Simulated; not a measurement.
# Sc3SnB, r2SCAN: a self-consistent calculation at fixed positions

Program: an electronic-structure code (development build), plane waves with its own PAW datasets. The cell matches entry 1511324 of the Crystallography Open Database, at 1.000 times its volume per atom.

## Input

Lengths are in Å, energies in eV and positions fractional. Keys for the starting density, mixing and convergence are left out.

```yaml
crystal:
  lattice:
    - [4.57102698, 0.0, 0.0]
    - [0.0, 4.57102698, 0.0]
    - [0.0, 0.0, 4.57102698]
  atoms:
    - { symbol: Sc, position: [0.0, 0.5, 0.5] }
    - { symbol: Sc, position: [0.5, 0.0, 0.5] }
    - { symbol: Sc, position: [0.5, 0.5, 0.0] }
    - { symbol: Sn, position: [0.0, 0.0, 0.0] }
    - { symbol: B, position: [0.5, 0.5, 0.5] }
kpoints:
  mp_grid: { grid: [4, 4, 4], shift: [0.0, 0.0, 0.0] }
magnetization:
  spin_polarized: false
scf:
  occupations: { method: fermi_dirac }
  lower_state_search: "off"
hamiltonian:
  pseudopotentials: { kind: paw }
  xc: r2scan
basis:
  ecutwfc: 500
```

## Result

- Free energy: -12620.3891 eV per cell, -2524.0778 eV per atom (its zero depends on the PAW datasets)
- Energy extrapolated to zero smearing: -12620.3638 eV per cell
- Valence electrons: 50
- k-points at the start of the run: 10
- Spin: not polarised

Electrons near each atom are the smooth valence density's integral over a sphere (radii in Å: Sc 1.40, Sn 1.40, B 1.15). The spheres may overlap, only waves up to 11 Å⁻¹ are summed, and the values aren't ionic charges.

| Atom | Electrons |
|---|---|
| Sc 1 | 9.64 |
| Sc 2 | 9.64 |
| Sc 3 | 9.64 |
| Sn 4 | 12.37 |
| B 5 | 3.07 |

Long-wave Fourier components of the smooth valence density, as its integral over the cell times exp(-iG·r), in electrons:

| h k l | d, Å | Re | Im |
|---|---|---|---|
| 0 0 1 | 4.571 | 0.11 | 0.00 |
| 0 1 0 | 4.571 | 0.11 | 0.00 |
| 1 0 0 | 4.571 | 0.11 | 0.00 |
| 0 1 1 | 3.232 | 3.85 | 0.00 |
| 0 1 -1 | 3.232 | 3.85 | 0.00 |
| 1 0 1 | 3.232 | 3.85 | 0.00 |
| 1 0 -1 | 3.232 | 3.85 | 0.00 |
| 1 1 0 | 3.232 | 3.85 | 0.00 |
| 1 -1 0 | 3.232 | 3.85 | 0.00 |
| 1 1 1 | 2.639 | 22.8 | 0.00 |
| 1 1 -1 | 2.639 | 22.8 | 0.00 |
| 1 -1 1 | 2.639 | 22.8 | 0.00 |
| 1 -1 -1 | 2.639 | 22.8 | 0.00 |
| 0 0 2 | 2.285 | 21.3 | 0.00 |

This state isn't known to be the ground state.
